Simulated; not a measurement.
# Cd3Pd4Eu4, a composed functional: a self-consistent calculation at fixed positions

Program: an electronic-structure code (development build), plane waves with its own PAW datasets. The cell is a crystal's, with a point defect. It was generated, and needn't be a real material.

## Input

Lengths are in Å, energies in eV and positions fractional. Keys for the starting density, mixing and convergence are left out.

```yaml
crystal:
  lattice:
    - [7.310326, -0.035217, -0.055309]
    - [-0.020765, 4.457384, 0.02805]
    - [-0.064044, 0.055085, 8.58259]
  atoms:
    - { symbol: Cd, position: [0.201457, 0.177612, 0.052235] }
    - { symbol: Cd, position: [0.370142, 0.778681, 0.564974] }
    - { symbol: Cd, position: [0.802051, 0.786392, 0.93595] }
    - { symbol: Pd, position: [0.303573, 0.286326, 0.321999] }
    - { symbol: Pd, position: [0.265946, 0.712453, 0.90053] }
    - { symbol: Pd, position: [0.749499, 0.260586, 0.136595] }
    - { symbol: Pd, position: [0.753344, 0.810381, 0.617122] }
    - { symbol: Eu, position: [0.020079, 0.292971, 0.713549] }
    - { symbol: Eu, position: [0.468551, 0.756728, 0.208654] }
    - { symbol: Eu, position: [0.523915, 0.23177, 0.810908] }
    - { symbol: Eu, position: [0.98063, 0.736153, 0.305508] }
kpoints:
  mp_grid: { grid: [3, 4, 2], shift: [0.5, 0.5, 0.0] }
magnetization:
  spin_polarized: false
scf:
  occupations: { method: gaussian, width: 0.1018 }
  lower_state_search: "off"
hamiltonian:
  pseudopotentials: { kind: paw }
  xc:
    exchange: { pbe: { weight: 1.0, kappa: 0.723, mu: 0.1878 } }
    correlation: lda
basis:
  ecutwfc: 420
```

## Result

- Free energy: -88023.5118 eV per cell, -8002.1374 eV per atom (its zero depends on the PAW datasets)
- Energy extrapolated to zero smearing: -88023.3459 eV per cell
- Valence electrons: 200
- k-points at the start of the run: 12
- Spin: not polarised

Electrons near each atom are the smooth valence density's integral over a sphere (radii in Å: Cd 1.40, Pd 1.40, Eu 1.40). The spheres may overlap, only waves up to 11 Å⁻¹ are summed, and the values aren't ionic charges.

| Atom | Electrons |
|---|---|
| Cd 1 | 19.06 |
| Cd 2 | 18.80 |
| Cd 3 | 18.87 |
| Pd 4 | 17.42 |
| Pd 5 | 17.39 |
| Pd 6 | 17.25 |
| Pd 7 | 17.26 |
| Eu 8 | 14.75 |
| Eu 9 | 14.89 |
| Eu 10 | 14.80 |
| Eu 11 | 14.72 |

Long-wave Fourier components of the smooth valence density, as its integral over the cell times exp(-iG·r), in electrons:

| h k l | d, Å | Re | Im |
|---|---|---|---|
| 0 0 1 | 8.581 | 23.8 | 1.93 |
| 1 0 0 | 7.309 | -7.90 | -13.4 |
| 1 0 -1 | 5.606 | 16.5 | 2.80 |
| 1 0 1 | 5.524 | -5.48 | 4.13 |
| 0 1 0 | 4.457 | 9.15 | 16.9 |
| 0 0 2 | 4.291 | -10.2 | -8.74 |
| 0 1 1 | 3.976 | -8.51 | -13.9 |
| 0 1 -1 | 3.935 | 14.9 | -22.0 |
| 1 -1 0 | 3.821 | 10.5 | 11.4 |
| 1 1 0 | 3.790 | -16.6 | -0.41 |
| 1 0 -2 | 3.725 | -17.3 | -8.41 |
| 1 0 2 | 3.676 | 19.5 | -1.83 |
| 2 0 0 | 3.655 | -32.9 | 28.0 |
| 1 -1 -1 | 3.515 | 15.8 | -3.92 |

A later search on this cell and these settings reached a state 3.1 meV per atom lower, so the state above isn't the ground state.
